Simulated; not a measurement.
# Al2I2Na2, a composed functional: a self-consistent calculation at fixed positions

Program: an electronic-structure code (development build), plane waves with its own PAW datasets. The cell is a known structure type with other elements put in, at an estimated volume. It was generated, and needn't be a real material.

## Input

Lengths are in Å, energies in eV and positions fractional. Keys for the starting density, mixing and convergence are left out.

```yaml
crystal:
  lattice:
    - [4.84486, 0.0, 0.0]
    - [0.0, 4.84486, 0.0]
    - [0.0, 0.0, 8.645761]
  atoms:
    - { symbol: Al, position: [0.75, 0.25, 0.0] }
    - { symbol: Al, position: [0.25, 0.75, 0.0] }
    - { symbol: I, position: [0.25, 0.25, 0.223] }
    - { symbol: I, position: [0.75, 0.75, 0.777] }
    - { symbol: Na, position: [0.25, 0.25, 0.622] }
    - { symbol: Na, position: [0.75, 0.75, 0.378] }
kpoints:
  mp_grid: { grid: [4, 4, 2], shift: [0.5, 0.5, 0.5] }
magnetization:
  spin_polarized: false
scf:
  occupations: { method: fermi_dirac }
  lower_state_search: "off"
hamiltonian:
  pseudopotentials: { kind: paw }
  xc: { exchange: pbe, correlation: lyp }
basis:
  ecutwfc: 420
```

## Result

- Free energy: -19068.5231 eV per cell, -3178.0872 eV per atom (its zero depends on the PAW datasets)
- Energy extrapolated to zero smearing: -19068.4753 eV per cell
- Valence electrons: 58
- k-points at the start of the run: 3
- Spin: not polarised

Electrons near each atom are the smooth valence density's integral over a sphere (radii in Å: Al 1.40, I 1.40, Na 1.40). The spheres may overlap, only waves up to 11 Å⁻¹ are summed, and the values aren't ionic charges.

| Atom | Electrons |
|---|---|
| Al 1 | 1.76 |
| Al 2 | 1.76 |
| I 3 | 15.11 |
| I 4 | 15.11 |
| Na 5 | 8.16 |
| Na 6 | 8.16 |

Long-wave Fourier components of the smooth valence density, as its integral over the cell times exp(-iG·r), in electrons:

| h k l | d, Å | Re | Im |
|---|---|---|---|
| 0 0 1 | 8.646 | -1.92 | 0.00 |
| 0 0 2 | 4.323 | -21.3 | 0.00 |
| 0 1 1 | 4.226 | -14.9 | 0.00 |
| 0 1 -1 | 4.226 | 14.9 | 0.00 |
| 1 0 1 | 4.226 | -14.9 | 0.00 |
| 1 0 -1 | 4.226 | 14.9 | 0.00 |
| 1 1 0 | 3.426 | -34.9 | 0.00 |
| 1 -1 0 | 3.426 | 34.9 | 0.00 |
| 0 1 2 | 3.226 | -20.6 | 0.00 |
| 0 1 -2 | 3.226 | 20.6 | 0.00 |
| 1 0 2 | 3.226 | -20.6 | 0.00 |
| 1 0 -2 | 3.226 | 20.6 | 0.00 |
| 1 1 1 | 3.185 | 7.46 | 0.00 |
| 1 1 -1 | 3.185 | 7.46 | 0.00 |

This state isn't known to be the ground state.
